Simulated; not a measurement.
# I2O4Sr2Bi2Be, a composed functional: a self-consistent calculation at fixed positions

Program: an electronic-structure code (development build), plane waves with its own PAW datasets. The cell is a crystal's, with a point defect. It was generated, and needn't be a real material.

## Input

Lengths are in Å, energies in eV and positions fractional. Keys for the starting density, mixing and convergence are left out.

```yaml
crystal:
  lattice:
    - [5.821722, -0.066541, -0.006905]
    - [2.987542, -6.725847, -0.049652]
    - [0.006745, -0.039162, -5.813543]
  atoms:
    - { symbol: I, position: [0.72947, 0.534407, 0.770914] }
    - { symbol: I, position: [0.267938, 0.47014, 0.291188] }
    - { symbol: O, position: [0.21129, 0.007601, 0.985247] }
    - { symbol: O, position: [0.778074, 0.996127, 0.501462] }
    - { symbol: O, position: [0.762395, 0.013512, 0.014221] }
    - { symbol: O, position: [0.26258, 0.971747, 0.493429] }
    - { symbol: Sr, position: [0.413167, 0.161729, 0.753372] }
    - { symbol: Sr, position: [0.552569, 0.851827, 0.234407] }
    - { symbol: Bi, position: [0.075899, 0.877484, 0.801658] }
    - { symbol: Bi, position: [0.936021, 0.172514, 0.209042] }
    - { symbol: Be, position: [0.040881, 0.594535, 0.613687] }
kpoints:
  mp_grid: { grid: [4, 3, 3], shift: [0.0, 0.0, 0.0] }
magnetization:
  spin_polarized: false
scf:
  occupations: { method: fermi_dirac }
  lower_state_search: "off"
hamiltonian:
  pseudopotentials: { kind: paw }
  xc: { exchange: { slater: 0.44, pbe: 0.56 }, correlation: pbesol }
basis:
  ecutwfc: 420
```

## Result

- Free energy: -48628.7006 eV per cell, -4420.7910 eV per atom (its zero depends on the PAW datasets)
- Energy extrapolated to zero smearing: -48628.6243 eV per cell
- Valence electrons: 110
- k-points at the start of the run: 19
- Spin: not polarised

Electrons near each atom are the smooth valence density's integral over a sphere (radii in Å: I 1.40, O 0.95, Sr 1.40, Bi 1.40, Be 1.31). The spheres may overlap, only waves up to 11 Å⁻¹ are summed, and the values aren't ionic charges.

| Atom | Electrons |
|---|---|
| I 1 | 15.16 |
| I 2 | 15.15 |
| O 3 | 5.95 |
| O 4 | 5.53 |
| O 5 | 5.73 |
| O 6 | 5.62 |
| Sr 7 | 8.20 |
| Sr 8 | 8.29 |
| Bi 9 | 13.37 |
| Bi 10 | 12.88 |
| Be 11 | 2.11 |

Long-wave Fourier components of the smooth valence density, as its integral over the cell times exp(-iG·r), in electrons:

| h k l | d, Å | Re | Im |
|---|---|---|---|
| 0 1 0 | 6.691 | 16.4 | -1.08 |
| 0 0 1 | 5.813 | 4.73 | 0.97 |
| 1 1 0 | 5.383 | 7.79 | -3.69 |
| 1 0 0 | 5.293 | 8.02 | -2.51 |
| 0 1 1 | 4.418 | -4.59 | 0.03 |
| 0 1 -1 | 4.359 | 16.9 | -1.77 |
| 1 1 1 | 3.964 | 14.5 | -5.60 |
| 1 1 -1 | 3.935 | -3.68 | -6.68 |
| 1 0 -1 | 3.921 | 14.8 | 4.26 |
| 1 0 1 | 3.907 | -4.64 | 5.32 |
| 1 2 0 | 3.580 | 12.3 | -1.89 |
| 1 -1 0 | 3.502 | 9.25 | 0.47 |
| 0 2 0 | 3.345 | 30.9 | 1.30 |
| 1 2 1 | 3.065 | -41.8 | 9.35 |

This state isn't known to be the ground state.
